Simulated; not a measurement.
# TbIrO6Ba2, PBE: a self-consistent calculation at fixed positions

Program: an electronic-structure code (development build), plane waves with its own PAW datasets. The cell is strained, with displaced atoms. It was generated, and needn't be a real material.

## Input

Lengths are in Å, energies in eV and positions fractional. Keys for the starting density, mixing and convergence are left out.

```yaml
crystal:
  lattice:
    - [-0.018026, 4.017361, 4.070268]
    - [4.124476, -0.027092, 4.079334]
    - [4.132723, 4.034674, -0.035339]
  atoms:
    - { symbol: Tb, position: [0.516431, 0.490276, 0.499495] }
    - { symbol: Ir, position: [0.001749, 0.006559, 0.996418] }
    - { symbol: O, position: [0.781346, 0.22884, 0.244719] }
    - { symbol: O, position: [0.222477, 0.783009, 0.232359] }
    - { symbol: O, position: [0.24913, 0.746439, 0.762353] }
    - { symbol: O, position: [0.758688, 0.236225, 0.765901] }
    - { symbol: O, position: [0.239702, 0.2354, 0.768813] }
    - { symbol: O, position: [0.759904, 0.779398, 0.224913] }
    - { symbol: Ba, position: [0.234711, 0.254802, 0.25833] }
    - { symbol: Ba, position: [0.753211, 0.750024, 0.747296] }
kpoints:
  mp_grid: { grid: [4, 4, 4], shift: [0.0, 0.5, 0.5] }
magnetization:
  spin_polarized: false
scf:
  occupations: { method: fermi_dirac }
  lower_state_search: "off"
hamiltonian:
  pseudopotentials: { kind: paw }
  xc: pbe
basis:
  ecutwfc: 420
```

## Result

- Free energy: -37185.1976 eV per cell, -3718.5198 eV per atom (its zero depends on the PAW datasets)
- Energy extrapolated to zero smearing: -37184.8105 eV per cell
- Valence electrons: 92
- k-points at the start of the run: 32
- Spin: not polarised

Electrons near each atom are the smooth valence density's integral over a sphere (radii in Å: Tb 1.40, Ir 1.40, O 0.95, Ba 1.40). The spheres may overlap, only waves up to 11 Å⁻¹ are summed, and the values aren't ionic charges.

| Atom | Electrons |
|---|---|
| Tb 1 | 17.42 |
| Ir 2 | 17.07 |
| O 3 | 5.74 |
| O 4 | 5.77 |
| O 5 | 5.69 |
| O 6 | 5.78 |
| O 7 | 5.75 |
| O 8 | 5.74 |
| Ba 9 | 7.42 |
| Ba 10 | 7.41 |

Long-wave Fourier components of the smooth valence density, as the integral over the cell of the density times exp(-iG·r), in electrons:

| h k l | d, Å | Re | Im |
|---|---|---|---|
| 0 0 1 | 4.745 | 0.92 | 0.29 |
| 0 1 0 | 4.733 | 1.62 | -1.55 |
| 1 0 0 | 4.718 | 1.92 | 1.38 |
| 1 1 1 | 4.691 | -0.42 | 0.20 |
| 0 1 1 | 4.138 | 26.1 | -0.39 |
| 1 1 0 | 4.092 | 26.2 | -1.22 |
| 1 0 1 | 4.039 | 26.1 | -3.14 |
| 1 0 -1 | 2.919 | 18.6 | 0.10 |
| 1 2 1 | 2.900 | 18.5 | -0.68 |
| 1 -1 0 | 2.894 | 18.6 | -0.33 |
| 0 1 -1 | 2.891 | 18.8 | 2.07 |
| 1 1 2 | 2.887 | 18.4 | -0.12 |
| 2 1 1 | 2.859 | 18.0 | -3.22 |
| 0 1 2 | 2.492 | -1.24 | -0.73 |

This state isn't known to be the ground state. Spin polarisation was switched off, and a magnetic state may lie much lower.
